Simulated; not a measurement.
# ErNi2B2, PBE: a self-consistent calculation at fixed positions

Program: an electronic-structure code (development build), plane waves with its own PAW datasets. The cell is a known structure type with other elements put in, at an estimated volume. It was generated, and needn't be a real material.

## Input

Lengths are in Å, energies in eV and positions fractional. Keys for the starting density, mixing and convergence are left out.

```yaml
crystal:
  lattice:
    - [0.0, 3.615353, 0.0]
    - [3.615353, 0.0, 0.0]
    - [1.807676, 1.807676, -4.374897]
  atoms:
    - { symbol: Er, position: [0.0, 0.0, 0.0] }
    - { symbol: Ni, position: [0.75, 0.25, 0.5] }
    - { symbol: Ni, position: [0.25, 0.75, 0.5] }
    - { symbol: B, position: [0.3745, 0.3745, 0.251] }
    - { symbol: B, position: [0.6255, 0.6255, 0.749] }
kpoints:
  mp_grid: { grid: [5, 5, 4], shift: [0.5, 0.5, 0.0] }
magnetization:
  spin_polarized: false
scf:
  occupations: { method: fermi_dirac }
  lower_state_search: "off"
hamiltonian:
  pseudopotentials: { kind: paw }
  xc: pbe
basis:
  ecutwfc: 420
```

## Result

- Free energy: -24079.2370 eV per cell, -4815.8474 eV per atom (its zero depends on the PAW datasets)
- Energy extrapolated to zero smearing: -24078.9532 eV per cell
- Valence electrons: 64
- k-points at the start of the run: 33
- Spin: not polarised

Electrons near each atom are the smooth valence density's integral over a sphere (radii in Å: Er 1.40, Ni 1.38, B 1.15). The spheres may overlap, only waves up to 11 Å⁻¹ are summed, and the values aren't ionic charges.

| Atom | Electrons |
|---|---|
| Er 1 | 20.13 |
| Ni 2 | 18.22 |
| Ni 3 | 18.22 |
| B 4 | 2.81 |
| B 5 | 2.81 |

Long-wave Fourier components of the smooth valence density, as its integral over the cell times exp(-iG·r), in electrons:

| h k l | d, Å | Re | Im |
|---|---|---|---|
| 0 0 1 | 4.375 | -13.6 | 0.00 |
| 0 1 0 | 3.341 | 13.3 | 0.00 |
| 0 1 1 | 3.341 | 13.3 | 0.00 |
| 1 0 0 | 3.341 | 13.3 | 0.00 |
| 1 0 1 | 3.341 | 13.3 | 0.00 |
| 1 1 1 | 2.556 | -10.0 | 0.00 |
| 1 -1 0 | 2.556 | -10.0 | 0.00 |
| 0 1 2 | 2.270 | 12.7 | 0.00 |
| 0 1 -1 | 2.270 | 12.7 | 0.00 |
| 1 0 2 | 2.270 | 12.7 | 0.00 |
| 1 0 -1 | 2.270 | 12.7 | 0.00 |
| 1 1 0 | 2.207 | 33.8 | 0.00 |
| 1 1 2 | 2.207 | 33.8 | 0.00 |
| 1 -1 1 | 2.207 | 33.8 | 0.00 |

This state isn't known to be the ground state.
